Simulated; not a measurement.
# Si4Ta4Rh4, r2SCAN +U: a self-consistent calculation at fixed positions

Program: an electronic-structure code (development build), plane waves with its own PAW datasets. The cell is a known structure type with other elements put in, at an estimated volume. It was generated, and needn't be a real material.

## Input

Lengths are in Å, energies in eV and positions fractional. Keys for the starting density, mixing and convergence are left out.

```yaml
crystal:
  lattice:
    - [6.420093, 0.0, 0.0]
    - [0.0, 3.81004, 0.0]
    - [0.0, 0.0, 7.312211]
  atoms:
    - { symbol: Si, position: [0.7327, 0.25, 0.3772] }
    - { symbol: Si, position: [0.7673, 0.75, 0.8772] }
    - { symbol: Si, position: [0.2327, 0.25, 0.1228] }
    - { symbol: Si, position: [0.2673, 0.75, 0.6228] }
    - { symbol: Ta, position: [0.97618, 0.25, 0.6721] }
    - { symbol: Ta, position: [0.52382, 0.75, 0.1721] }
    - { symbol: Ta, position: [0.47618, 0.25, 0.8279] }
    - { symbol: Ta, position: [0.02382, 0.75, 0.3279] }
    - { symbol: Rh, position: [0.35459, 0.25, 0.43558] }
    - { symbol: Rh, position: [0.14541, 0.75, 0.93558] }
    - { symbol: Rh, position: [0.85459, 0.25, 0.06442] }
    - { symbol: Rh, position: [0.64541, 0.75, 0.56442] }
kpoints:
  mp_grid: { grid: [3, 5, 3], shift: [0.5, 0.0, 0.0] }
magnetization:
  spin_polarized: false
scf:
  occupations: { method: fermi_dirac }
  lower_state_search: "off"
hamiltonian:
  pseudopotentials: { kind: paw }
  xc: r2scan
  hubbard:
    projectors: all-electron-ortho-atomic
    sites: [{ species: Rh, l: d, u_eff: 2.98 }]
basis:
  ecutwfc: 500
```

## Result

- Free energy: -67997.2275 eV per cell, -5666.4356 eV per atom (its zero depends on the PAW datasets)
- Energy extrapolated to zero smearing: -67997.1773 eV per cell
- Valence electrons: 136
- k-points at the start of the run: 12
- Spin: not polarised

Electrons near each atom are the smooth valence density's integral over a sphere (radii in Å: Si 1.40, Ta 1.40, Rh 1.40). The spheres may overlap, only waves up to 11 Å⁻¹ are summed, and the values aren't ionic charges.

| Atom | Electrons |
|---|---|
| Si 1 | 4.03 |
| Si 2 | 4.03 |
| Si 3 | 4.03 |
| Si 4 | 4.03 |
| Ta 5 | 11.08 |
| Ta 6 | 11.08 |
| Ta 7 | 11.08 |
| Ta 8 | 11.08 |
| Rh 9 | 16.75 |
| Rh 10 | 16.75 |
| Rh 11 | 16.75 |
| Rh 12 | 16.75 |

Eigenvalues of the Hubbard occupation matrices (for one spin):

- Rh 9 4d: 0.81 0.83 0.85 0.85 0.89
- Rh 10 4d: 0.81 0.83 0.85 0.85 0.89
- Rh 11 4d: 0.81 0.83 0.85 0.85 0.89
- Rh 12 4d: 0.81 0.83 0.85 0.85 0.89

Long-wave Fourier components of the smooth valence density, as its integral over the cell times exp(-iG·r), in electrons:

| h k l | d, Å | Re | Im |
|---|---|---|---|
| 1 0 1 | 4.824 | 14.3 | 0.00 |
| 1 0 -1 | 4.824 | 14.3 | 0.00 |
| 0 0 2 | 3.656 | 16.8 | 0.00 |
| 0 1 1 | 3.379 | 3.47 | 0.00 |
| 0 1 -1 | 3.379 | -3.47 | 0.00 |
| 2 0 0 | 3.210 | 10.2 | 0.00 |
| 1 0 2 | 3.177 | 24.3 | 0.00 |
| 1 0 -2 | 3.177 | -24.3 | 0.00 |
| 1 1 1 | 2.990 | 26.4 | 0.00 |
| 1 1 -1 | 2.990 | 26.4 | 0.00 |
| 1 -1 1 | 2.990 | -26.4 | 0.00 |
| 1 -1 -1 | 2.990 | -26.4 | 0.00 |
| 2 0 1 | 2.939 | 8.98 | 0.00 |
| 2 0 -1 | 2.939 | -8.98 | 0.00 |

This state isn't known to be the ground state.
